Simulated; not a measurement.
# Ce2Sn6, PBE: a self-consistent calculation at fixed positions

Program: an electronic-structure code (development build), plane waves with its own PAW datasets. The cell matches entry 5910151 of the Crystallography Open Database, at 0.961 times its volume per atom.

## Input

Lengths are in Å, energies in eV and positions fractional. Keys for the starting density, mixing and convergence are left out.

```yaml
crystal:
  lattice:
    - [4.64923097, 0.0, 0.0]
    - [0.0, 9.29846194, 0.0]
    - [0.0, 0.0, 4.64923097]
  atoms:
    - { symbol: Ce, position: [0.0, 0.0, 0.0] }
    - { symbol: Ce, position: [0.0, 0.5, 0.0] }
    - { symbol: Sn, position: [0.0, 0.25, 0.5] }
    - { symbol: Sn, position: [0.0, 0.75, 0.5] }
    - { symbol: Sn, position: [0.5, 0.0, 0.5] }
    - { symbol: Sn, position: [0.5, 0.5, 0.5] }
    - { symbol: Sn, position: [0.5, 0.25, 0.0] }
    - { symbol: Sn, position: [0.5, 0.75, 0.0] }
kpoints:
  mp_grid: { grid: [4, 2, 4], shift: [0.0, 0.0, 0.0] }
magnetization:
  spin_polarized: false
scf:
  occupations: { method: fermi_dirac }
hamiltonian:
  pseudopotentials: { kind: paw }
  xc: pbe
basis:
  ecutwfc: 420
```

## Result

- Free energy: -49300.8287 eV per cell, -6162.6036 eV per atom (its zero depends on the PAW datasets)
- Energy extrapolated to zero smearing: -49300.6603 eV per cell
- Valence electrons: 108
- k-points at the start of the run: 12
- Spin: not polarised

Electrons near each atom are the smooth valence density's integral over a sphere (radii in Å: Ce 1.40, Sn 1.40). The spheres may overlap, only waves up to 11 Å⁻¹ are summed, and the values aren't ionic charges.

| Atom | Electrons |
|---|---|
| Ce 1 | 9.41 |
| Ce 2 | 9.41 |
| Sn 3 | 12.27 |
| Sn 4 | 12.27 |
| Sn 5 | 12.27 |
| Sn 6 | 12.27 |
| Sn 7 | 12.27 |
| Sn 8 | 12.27 |

Long-wave Fourier components of the smooth valence density, as its integral over the cell times exp(-iG·r), in electrons:

| h k l | d, Å | Re | Im |
|---|---|---|---|
| 0 0 1 | 4.649 | -6.08 | 0.00 |
| 0 2 0 | 4.649 | -6.08 | 0.00 |
| 1 0 0 | 4.649 | -6.08 | 0.00 |
| 0 2 1 | 3.288 | -7.15 | 0.00 |
| 0 2 -1 | 3.288 | -7.15 | 0.00 |
| 1 0 1 | 3.288 | -7.15 | 0.00 |
| 1 0 -1 | 3.288 | -7.15 | 0.00 |
| 1 2 0 | 3.288 | -7.15 | 0.00 |
| 1 -2 0 | 3.288 | -7.15 | 0.00 |
| 1 2 1 | 2.684 | 51.3 | 0.00 |
| 1 2 -1 | 2.684 | 51.3 | 0.00 |
| 1 -2 1 | 2.684 | 51.3 | 0.00 |
| 1 -2 -1 | 2.684 | 51.3 | 0.00 |
| 0 0 2 | 2.325 | 42.8 | 0.00 |

This state isn't known to be the ground state.
